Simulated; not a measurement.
# Lu2V2O8, PBE +U: a self-consistent calculation at fixed positions

Program: an electronic-structure code (development build), plane waves with its own PAW datasets. The cell matches entry 9013523 of the Crystallography Open Database, at 0.991 times its volume per atom.

## Input

Lengths are in Å, energies in eV and positions fractional. Keys for the starting density, mixing and convergence are left out.

```yaml
crystal:
  lattice:
    - [-3.50607884, 3.50607884, 3.1224239]
    - [3.50607884, -3.50607884, 3.1224239]
    - [3.50607884, 3.50607884, -3.1224239]
  atoms:
    - { symbol: Lu, position: [0.875, 0.125, 0.75] }
    - { symbol: Lu, position: [0.125, 0.875, 0.25] }
    - { symbol: V, position: [0.625, 0.375, 0.25] }
    - { symbol: V, position: [0.375, 0.625, 0.75] }
    - { symbol: O, position: [0.6449, 0.2076, 0.4373] }
    - { symbol: O, position: [0.2076, 0.2703, 0.5627] }
    - { symbol: O, position: [0.2703, 0.2076, 0.0627] }
    - { symbol: O, position: [0.2076, 0.6449, 0.9373] }
    - { symbol: O, position: [0.3551, 0.7924, 0.5627] }
    - { symbol: O, position: [0.7924, 0.3551, 0.0627] }
    - { symbol: O, position: [0.7297, 0.7924, 0.9373] }
    - { symbol: O, position: [0.7924, 0.7297, 0.4373] }
kpoints:
  mp_grid: { grid: [4, 4, 4], shift: [0.0, 0.0, 0.0] }
magnetization:
  spin_polarized: true
scf:
  occupations: { method: fermi_dirac }
hamiltonian:
  pseudopotentials: { kind: paw }
  xc: pbe
  hubbard:
    projectors: all-electron-ortho-atomic
    sites:
      - { species: V, l: d, u_eff: 2.71 }
      - { species: O, l: p, u_eff: 5.41 }
basis:
  ecutwfc: 420
```

## Result

- Free energy: -39819.7076 eV per cell, -3318.3090 eV per atom (its zero depends on the PAW datasets)
- Energy extrapolated to zero smearing: -39819.7076 eV per cell
- Valence electrons: 124
- k-points at the start of the run: 13
- Spin: collinear, with every site's spin moment under 0.01 μB

Electrons near each atom are the smooth valence density's integral over a sphere (radii in Å: Lu 1.40, V 1.40, O 0.95). The spheres may overlap, only waves up to 11 Å⁻¹ are summed, and the values aren't ionic charges.

| Atom | Electrons |
|---|---|
| Lu 1 | 22.82 |
| Lu 2 | 22.82 |
| V 3 | 15.19 |
| V 4 | 15.19 |
| O 5 | 5.85 |
| O 6 | 5.85 |
| O 7 | 5.85 |
| O 8 | 5.85 |
| O 9 | 5.85 |
| O 10 | 5.85 |
| O 11 | 5.85 |
| O 12 | 5.85 |

Long-wave Fourier components of the smooth valence density, as its integral over the cell times exp(-iG·r), in electrons:

| h k l | d, Å | Re | Im |
|---|---|---|---|
| 0 1 0 | 4.664 | 12.5 | 0.00 |
| 0 1 -1 | 4.664 | -12.5 | 0.00 |
| 1 0 0 | 4.664 | 12.5 | 0.00 |
| 1 0 -1 | 4.664 | 12.5 | 0.00 |
| 1 -1 1 | 3.506 | -60.6 | 0.00 |
| 1 -1 -1 | 3.506 | 60.6 | 0.00 |
| 0 1 1 | 2.802 | 2.76 | 0.00 |
| 0 1 -2 | 2.802 | -2.76 | 0.00 |
| 1 0 1 | 2.802 | -2.76 | 0.00 |
| 1 0 -2 | 2.802 | -2.76 | 0.00 |
| 1 -2 0 | 2.802 | -2.76 | 0.00 |
| 1 -2 1 | 2.802 | -2.76 | 0.00 |
| 2 -1 0 | 2.802 | -2.76 | 0.00 |
| 2 -1 -1 | 2.802 | 2.76 | 0.00 |

This state isn't known to be the ground state.
